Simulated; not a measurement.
# Cu2F4, r2SCAN +U: a self-consistent calculation at fixed positions

Program: an electronic-structure code (development build), plane waves with its own PAW datasets. The cell is strained, with displaced atoms. It was generated, and needn't be a real material.

## Input

Lengths are in Å, energies in eV and positions fractional. Keys for the starting density, mixing and convergence are left out.

```yaml
crystal:
  lattice:
    - [3.496636, -0.087846, 0.097316]
    - [-0.121296, 4.418153, 0.153029]
    - [0.704102, 0.139463, 4.634469]
  atoms:
    - { symbol: Cu, position: [0.983591, 0.982134, 0.012885], spin: 1.0 }
    - { symbol: Cu, position: [0.407202, 0.507703, 0.467272], spin: 1.0 }
    - { symbol: F, position: [0.936372, 0.330268, 0.33557], spin: 0.0 }
    - { symbol: F, position: [0.586343, 0.781368, 0.217014], spin: 0.0 }
    - { symbol: F, position: [0.00204, 0.711755, 0.715233], spin: 0.0 }
    - { symbol: F, position: [0.456058, 0.148827, 0.783279], spin: 0.0 }
kpoints:
  mp_grid: { grid: [5, 4, 4], shift: [0.0, 0.0, 0.5] }
magnetization:
  spin_polarized: true
scf:
  occupations: { method: fermi_dirac }
hamiltonian:
  pseudopotentials: { kind: paw }
  xc: r2scan
  hubbard:
    projectors: all-electron-ortho-atomic
    sites: [{ species: Cu, l: d, u_eff: 2.36 }]
basis:
  ecutwfc: 500
```

## Result

- Free energy: -16498.6177 eV per cell, -2749.7696 eV per atom (its zero depends on the PAW datasets)
- Energy extrapolated to zero smearing: -16498.6177 eV per cell
- Valence electrons: 66
- k-points at the start of the run: 40
- Spin: collinear
- Total spin moment of the cell: about 0.0 μB

Electrons near each atom are the smooth valence density's integral over a sphere (radii in Å: Cu 1.40, F 0.96). The spheres may overlap, only waves up to 11 Å⁻¹ are summed, and the values aren't ionic charges. The spin moments are the program's own, from other spheres that don't overlap.

| Atom | Electrons | Spin moment, μB |
|---|---|---|
| Cu 1 | 19.17 | 0.73 |
| Cu 2 | 19.33 | -0.74 |
| F 3 | 6.74 | -0.01 |
| F 4 | 6.96 | -0.02 |
| F 5 | 6.75 | 0.04 |
| F 6 | 6.73 | 0.03 |

Long-wave Fourier components of the smooth valence density, as its integral over the cell times exp(-iG·r), in electrons:

| h k l | d, Å | Re | Im |
|---|---|---|---|
| 0 0 1 | 4.604 | -1.73 | -3.86 |
| 0 1 0 | 4.406 | 0.34 | 4.32 |
| 1 0 0 | 3.437 | 3.05 | -3.13 |
| 0 1 1 | 3.301 | 32.5 | 7.66 |
| 0 1 -1 | 3.077 | 30.6 | -2.58 |
| 1 0 1 | 3.029 | 24.8 | 10.1 |
| 1 -1 0 | 2.797 | 19.6 | 6.26 |
| 1 1 0 | 2.631 | 15.7 | 9.02 |
| 1 0 -1 | 2.543 | 14.6 | 6.18 |
| 1 -1 1 | 2.507 | 22.8 | -12.8 |
| 1 1 1 | 2.485 | -12.9 | -6.88 |
| 0 0 2 | 2.302 | 9.20 | 5.12 |
| 1 -1 -1 | 2.289 | -12.0 | -3.67 |
| 0 2 0 | 2.203 | 12.5 | 0.72 |

This state isn't known to be the ground state.
